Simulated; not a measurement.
# B2La5N6, r2SCAN: a self-consistent calculation at fixed positions

Program: an electronic-structure code (development build), plane waves with its own PAW datasets. The cell is strained, with displaced atoms. It was generated, and needn't be a real material.

## Input

Lengths are in Å, energies in eV and positions fractional. Keys for the starting density, mixing and convergence are left out.

```yaml
crystal:
  lattice:
    - [-0.037476, 3.700293, 0.024559]
    - [6.350423, -1.914185, 0.001054]
    - [2.50704, -0.083785, -8.622648]
  atoms:
    - { symbol: B, position: [0.949, 0.892706, 0.585861] }
    - { symbol: B, position: [0.061465, 0.110823, 0.420456] }
    - { symbol: La, position: [0.368217, 0.751907, 0.372638] }
    - { symbol: La, position: [0.628343, 0.251063, 0.626312] }
    - { symbol: La, position: [0.309902, 0.62267, 0.817557] }
    - { symbol: La, position: [0.678551, 0.37603, 0.188232] }
    - { symbol: "N", position: [0.023532, 0.055403, 0.253991] }
    - { symbol: "N", position: [0.976562, 0.949395, 0.738982] }
    - { symbol: "N", position: [0.337327, 0.686735, 0.077937] }
    - { symbol: "N", position: [0.659671, 0.315951, 0.924099] }
    - { symbol: La, position: [0.994406, 0.000339, 0.999988] }
    - { symbol: "N", position: [0.172923, 0.350273, 0.41305] }
    - { symbol: "N", position: [0.833535, 0.660815, 0.584605] }
kpoints:
  mp_grid: { grid: [5, 3, 2], shift: [0.5, 0.0, 0.5] }
magnetization:
  spin_polarized: false
scf:
  occupations: { method: fermi_dirac }
  lower_state_search: "off"
hamiltonian:
  pseudopotentials: { kind: paw }
  xc: r2scan
basis:
  ecutwfc: 500
```

## Result

- Free energy: -33964.9659 eV per cell, -2612.6897 eV per atom (its zero depends on the PAW datasets)
- Energy extrapolated to zero smearing: -33964.9467 eV per cell
- Valence electrons: 91
- k-points at the start of the run: 15
- Spin: not polarised

Electrons near each atom are the smooth valence density's integral over a sphere (radii in Å: B 1.15, La 1.40, N 1.02). The spheres may overlap, only waves up to 11 Å⁻¹ are summed, and the values aren't ionic charges.

| Atom | Electrons |
|---|---|
| B 1 | 3.96 |
| B 2 | 3.67 |
| La 3 | 8.26 |
| La 4 | 8.26 |
| La 5 | 8.25 |
| La 6 | 8.26 |
| N 7 | 4.95 |
| N 8 | 5.03 |
| N 9 | 4.76 |
| N 10 | 4.75 |
| La 11 | 8.30 |
| N 12 | 5.04 |
| N 13 | 5.06 |

Long-wave Fourier components of the smooth valence density, as the integral over the cell of the density times exp(-iG·r), in electrons:

| h k l | d, Å | Re | Im |
|---|---|---|---|
| 0 0 1 | 8.627 | -1.04 | -0.23 |
| 0 1 0 | 6.083 | 0.20 | -0.03 |
| 0 1 1 | 5.783 | -2.30 | 0.21 |
| 0 1 -1 | 4.427 | 3.88 | -0.21 |
| 0 0 2 | 4.314 | 0.03 | -0.14 |
| 0 1 2 | 4.094 | -1.92 | -0.55 |
| 1 -1 0 | 3.555 | 3.92 | -0.08 |
| 1 0 0 | 3.524 | 4.50 | -0.26 |
| 1 -1 -1 | 3.401 | -6.30 | 0.34 |
| 1 0 1 | 3.342 | -6.98 | 0.49 |
| 1 0 -1 | 3.188 | 3.15 | -0.29 |
| 1 -1 1 | 3.183 | 3.24 | 0.41 |
| 0 2 1 | 3.156 | 10.8 | -0.25 |
| 0 1 -2 | 3.133 | -0.18 | 0.94 |

This state isn't known to be the ground state.
